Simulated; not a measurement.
# Se4In2Zn, PBE: a self-consistent calculation at fixed positions

Program: an electronic-structure code (development build), plane waves with its own PAW datasets. The cell is strained, with displaced atoms. It was generated, and needn't be a real material.

## Input

Lengths are in Å, energies in eV and positions fractional. Keys for the starting density, mixing and convergence are left out.

```yaml
crystal:
  lattice:
    - [0.014607, 5.706783, -0.031553]
    - [5.766831, 0.014607, -0.020305]
    - [2.91102, 2.892243, -5.723142]
  atoms:
    - { symbol: Se, position: [0.417623, 0.363288, 0.716136] }
    - { symbol: Se, position: [0.666388, 0.075408, 0.244115] }
    - { symbol: Se, position: [0.882079, 0.866119, 0.739095] }
    - { symbol: Se, position: [0.12496, 0.640636, 0.26028] }
    - { symbol: In, position: [0.784718, 0.291273, 0.480361] }
    - { symbol: Zn, position: [0.998772, 0.033291, 0.023568] }
    - { symbol: In, position: [0.498775, 0.480157, 0.999377] }
kpoints:
  mp_grid: { grid: [4, 4, 3], shift: [0.5, 0.0, 0.5] }
magnetization:
  spin_polarized: false
scf:
  occupations: { method: fermi_dirac }
  lower_state_search: "off"
hamiltonian:
  pseudopotentials: { kind: paw }
  xc: pbe
basis:
  ecutwfc: 420
```

## Result

- Free energy: -36392.0603 eV per cell, -5198.8658 eV per atom (its zero depends on the PAW datasets)
- Energy extrapolated to zero smearing: -36392.0602 eV per cell
- Valence electrons: 102
- k-points at the start of the run: 24
- Spin: not polarised

Electrons near each atom are the smooth valence density's integral over a sphere (radii in Å: Se 1.40, In 1.40, Zn 1.40). The spheres may overlap, only waves up to 11 Å⁻¹ are summed, and the values aren't ionic charges.

| Atom | Electrons |
|---|---|
| Se 1 | 15.31 |
| Se 2 | 15.36 |
| Se 3 | 15.04 |
| Se 4 | 15.23 |
| In 5 | 11.91 |
| Zn 6 | 11.74 |
| In 7 | 11.48 |

Long-wave Fourier components of the smooth valence density, as the integral over the cell of the density times exp(-iG·r), in electrons:

| h k l | d, Å | Re | Im |
|---|---|---|---|
| 0 0 1 | 5.697 | 6.17 | -3.05 |
| 0 1 1 | 5.160 | 7.39 | 2.72 |
| 0 1 0 | 5.131 | 0.93 | -9.12 |
| 1 0 1 | 5.125 | -0.59 | -14.3 |
| 1 0 0 | 5.080 | 3.25 | 14.8 |
| 1 1 1 | 4.066 | 9.18 | -1.00 |
| 1 -1 0 | 4.046 | 10.5 | 0.77 |
| 1 1 2 | 3.330 | 27.1 | -50.7 |
| 1 -1 1 | 3.303 | 32.3 | 45.6 |
| 1 -1 -1 | 3.294 | 11.5 | -40.7 |
| 1 1 0 | 3.290 | 26.5 | 41.6 |
| 0 1 2 | 3.182 | -7.87 | -16.7 |
| 1 0 2 | 3.178 | -0.88 | 5.28 |
| 0 1 -1 | 3.162 | 2.18 | 8.72 |

This state isn't known to be the ground state.
